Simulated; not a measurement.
# Hf4Ge4Ni4, r2SCAN: a self-consistent calculation at fixed positions

Program: an electronic-structure code (development build), plane waves with its own PAW datasets. The cell is a known structure type with other elements put in, then strained and with its atoms displaced. It was generated, and needn't be a real material.

## Input

Lengths are in Å, energies in eV and positions fractional. Keys for the starting density, mixing and convergence are left out.

```yaml
crystal:
  lattice:
    - [6.312982, -0.075786, 0.062318]
    - [-0.044687, 3.779308, -0.036624]
    - [0.071756, -0.071518, 7.245628]
  atoms:
    - { symbol: Hf, position: [0.014106, 0.268862, 0.193305] }
    - { symbol: Hf, position: [0.494304, 0.749896, 0.670229] }
    - { symbol: Hf, position: [0.529426, 0.242741, 0.317161] }
    - { symbol: Hf, position: [0.970809, 0.756447, 0.808096] }
    - { symbol: Ge, position: [0.763555, 0.264448, 0.63739] }
    - { symbol: Ge, position: [0.750598, 0.756926, 0.128728] }
    - { symbol: Ge, position: [0.277019, 0.256931, 0.851814] }
    - { symbol: Ge, position: [0.247625, 0.74226, 0.359326] }
    - { symbol: Ni, position: [0.11653, 0.253195, 0.543214] }
    - { symbol: Ni, position: [0.363941, 0.732062, 0.065597] }
    - { symbol: Ni, position: [0.649157, 0.257674, 0.936212] }
    - { symbol: Ni, position: [0.858599, 0.764299, 0.425994] }
kpoints:
  mp_grid: { grid: [3, 5, 3], shift: [0.0, 0.0, 0.0] }
magnetization:
  spin_polarized: false
scf:
  occupations: { method: tetrahedron }
  lower_state_search: "off"
hamiltonian:
  pseudopotentials: { kind: paw }
  xc: r2scan
basis:
  ecutwfc: 500
```

## Result

- Free energy: -103532.4805 eV per cell, -8627.7067 eV per atom (its zero depends on the PAW datasets)
- Valence electrons: 232
- k-points at the start of the run: 23
- Spin: not polarised

Electrons near each atom are the smooth valence density's integral over a sphere (radii in Å: Hf 1.40, Ge 1.40, Ni 1.38). The spheres may overlap, only waves up to 11 Å⁻¹ are summed, and the values aren't ionic charges.

| Atom | Electrons |
|---|---|
| Hf 1 | 24.26 |
| Hf 2 | 24.22 |
| Hf 3 | 24.17 |
| Hf 4 | 24.13 |
| Ge 5 | 13.83 |
| Ge 6 | 13.74 |
| Ge 7 | 13.47 |
| Ge 8 | 13.72 |
| Ni 9 | 18.05 |
| Ni 10 | 17.97 |
| Ni 11 | 18.07 |
| Ni 12 | 18.15 |

Long-wave Fourier components of the smooth valence density, as the integral over the cell of the density times exp(-iG·r), in electrons:

| h k l | d, Å | Re | Im |
|---|---|---|---|
| 0 0 1 | 7.244 | -4.72 | -3.32 |
| 1 0 0 | 6.311 | 1.21 | 8.47 |
| 1 0 1 | 4.805 | -9.10 | -1.19 |
| 1 0 -1 | 4.713 | -3.50 | 2.27 |
| 0 1 0 | 3.778 | -3.55 | 0.05 |
| 0 0 2 | 3.622 | -18.1 | 1.86 |
| 0 1 -1 | 3.376 | 12.1 | 0.19 |
| 0 1 1 | 3.324 | -17.6 | 1.58 |
| 1 -1 0 | 3.276 | -0.96 | 4.72 |
| 1 1 0 | 3.208 | 0.55 | 0.84 |
| 1 0 2 | 3.168 | 0.76 | 1.01 |
| 2 0 0 | 3.155 | 22.4 | 3.18 |
| 1 0 -2 | 3.115 | -6.27 | -3.32 |
| 1 -1 1 | 3.015 | -4.69 | 1.02 |

This state isn't known to be the ground state. Spin polarisation was switched off, and a magnetic state may lie much lower.
